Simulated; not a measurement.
# Ir2Ti2, PBE: a self-consistent calculation at fixed positions

Program: an electronic-structure code (development build), plane waves with its own PAW datasets. The cell is a known structure type with other elements put in, at an estimated volume. It was generated, and needn't be a real material.

## Input

Lengths are in Å, energies in eV and positions fractional. Keys for the starting density, mixing and convergence are left out.

```yaml
crystal:
  lattice:
    - [3.953123, 0.0, 0.0]
    - [0.0, 3.953123, 0.0]
    - [0.0, 0.0, 3.68467]
  atoms:
    - { symbol: Ir, position: [0.5, 0.5, 0.0] }
    - { symbol: Ir, position: [0.0, 0.0, 0.0] }
    - { symbol: Ti, position: [0.0, 0.5, 0.5] }
    - { symbol: Ti, position: [0.5, 0.0, 0.5] }
kpoints:
  mp_grid: { grid: [5, 5, 5], shift: [0.0, 0.0, 0.0] }
magnetization:
  spin_polarized: false
scf:
  occupations: { method: cold, width: 0.092 }
  lower_state_search: "off"
hamiltonian:
  pseudopotentials: { kind: paw }
  xc: pbe
basis:
  ecutwfc: 420
```

## Result

- Free energy: -28873.0212 eV per cell, -7218.2553 eV per atom (its zero depends on the PAW datasets)
- Energy extrapolated to zero smearing: -28873.0208 eV per cell
- Valence electrons: 58
- k-points at the start of the run: 18
- Spin: not polarised

Electrons near each atom are the smooth valence density's integral over a sphere (radii in Å: Ir 1.40, Ti 1.40). The spheres may overlap, only waves up to 11 Å⁻¹ are summed, and the values aren't ionic charges.

| Atom | Electrons |
|---|---|
| Ir 1 | 16.22 |
| Ir 2 | 16.22 |
| Ti 3 | 11.29 |
| Ti 4 | 11.29 |

Long-wave Fourier components of the smooth valence density, as its integral over the cell times exp(-iG·r), in electrons:

| h k l | d, Å | Re | Im |
|---|---|---|---|
| 0 0 1 | 3.685 | 6.74 | 0.00 |
| 1 1 0 | 2.795 | 4.76 | 0.00 |
| 1 -1 0 | 2.795 | 4.76 | 0.00 |
| 1 1 1 | 2.227 | 24.4 | 0.00 |
| 1 1 -1 | 2.227 | 24.4 | 0.00 |
| 1 -1 1 | 2.227 | 24.4 | 0.00 |
| 1 -1 -1 | 2.227 | 24.4 | 0.00 |
| 0 2 0 | 1.977 | 20.5 | 0.00 |
| 2 0 0 | 1.977 | 20.5 | 0.00 |
| 0 0 2 | 1.842 | 18.0 | 0.00 |
| 0 2 1 | 1.742 | 0.58 | 0.00 |
| 0 2 -1 | 1.742 | 0.58 | 0.00 |
| 2 0 1 | 1.742 | 0.58 | 0.00 |
| 2 0 -1 | 1.742 | 0.58 | 0.00 |

This state isn't known to be the ground state.
